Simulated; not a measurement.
# Tm2Tb2Ni8, PBE: a self-consistent calculation at fixed positions

Program: an electronic-structure code (development build), plane waves with its own PAW datasets. The cell is a known structure type with other elements put in, at an estimated volume. It was generated, and needn't be a real material.

## Input

Lengths are in Å, energies in eV and positions fractional. Keys for the starting density, mixing and convergence are left out.

```yaml
crystal:
  lattice:
    - [3.57813125, 3.57813125, 7.1562625]
    - [7.1562625, 3.57813125, 3.57813125]
    - [3.57813125, 7.1562625, 3.57813125]
  atoms:
    - { symbol: Tm, position: [0.375, 0.375, 0.375], spin: 0.0 }
    - { symbol: Tm, position: [0.875, 0.875, 0.875], spin: 0.0 }
    - { symbol: Tb, position: [0.0, 0.0, 0.0], spin: 2.0 }
    - { symbol: Tb, position: [0.5, 0.5, 0.5], spin: 2.0 }
    - { symbol: Ni, position: [0.187185, 0.187185, 0.187185], spin: 2.83 }
    - { symbol: Ni, position: [0.687185, 0.687185, 0.687185], spin: 2.83 }
    - { symbol: Ni, position: [0.438445, 0.935925, 0.438445], spin: 2.83 }
    - { symbol: Ni, position: [0.938445, 0.435925, 0.938445], spin: 2.83 }
    - { symbol: Ni, position: [0.435925, 0.938445, 0.938445], spin: 2.83 }
    - { symbol: Ni, position: [0.935925, 0.438445, 0.438445], spin: 2.83 }
    - { symbol: Ni, position: [0.438445, 0.438445, 0.935925], spin: 2.83 }
    - { symbol: Ni, position: [0.938445, 0.938445, 0.435925], spin: 2.83 }
kpoints:
  mp_grid: { grid: [4, 4, 4], shift: [0.0, 0.0, 0.0] }
magnetization:
  spin_polarized: true
scf:
  occupations: { method: fermi_dirac, width: 0.0189 }
  lower_state_search: "off"
hamiltonian:
  pseudopotentials: { kind: paw }
  xc: pbe
basis:
  ecutwfc: 420
```

## Result

- Free energy: -92433.1130 eV per cell, -7702.7594 eV per atom (its zero depends on the PAW datasets)
- Valence electrons: 228
- Spin: collinear

Electrons near each atom are the smooth valence density's integral over a sphere (radii in Å: Tm 1.40, Tb 1.40, Ni 1.38). The spheres may overlap, only waves up to 11 Å⁻¹ are summed, and the values aren't ionic charges. The spin moments are the program's own, from other spheres that don't overlap.

| Atom | Electrons | Spin moment, μB |
|---|---|---|
| Tm 1 | 21.03 | 1.39 |
| Tm 2 | 21.03 | 1.39 |
| Tb 3 | 16.94 | 5.88 |
| Tb 4 | 16.94 | 5.88 |
| Ni 5 | 17.78 | 0.11 |
| Ni 6 | 17.78 | 0.11 |
| Ni 7 | 17.78 | 0.12 |
| Ni 8 | 17.78 | 0.12 |
| Ni 9 | 17.78 | 0.12 |
| Ni 10 | 17.78 | 0.12 |
| Ni 11 | 17.78 | 0.12 |
| Ni 12 | 17.78 | 0.12 |

Long-wave Fourier components of the smooth valence density, as its integral over the cell times exp(-iG·r), in electrons:

| h k l | d, Å | Re | Im |
|---|---|---|---|
| 2 2 2 | 4.132 | -14.8 | 7.43 |
| 0 1 1 | 4.132 | -14.8 | -7.44 |
| 1 0 1 | 4.132 | -14.8 | -7.44 |
| 1 1 0 | 4.132 | -14.8 | -7.44 |
| 1 1 2 | 3.578 | -9.37 | 0.00 |
| 1 2 1 | 3.578 | -9.37 | 0.00 |
| 2 1 1 | 3.578 | -9.37 | 0.00 |
| 0 1 -1 | 2.530 | 48.0 | 0.00 |
| 1 0 -1 | 2.530 | 48.0 | 0.00 |
| 1 -1 0 | 2.530 | 48.0 | 0.00 |
| 2 3 3 | 2.530 | 48.0 | 0.01 |
| 3 2 3 | 2.530 | 48.0 | 0.01 |
| 3 3 2 | 2.530 | 48.0 | 0.01 |
| 1 2 3 | 2.158 | 48.3 | -56.2 |

This state isn't known to be the ground state. An open f shell has many self-consistent states, and a run often ends in a higher one.
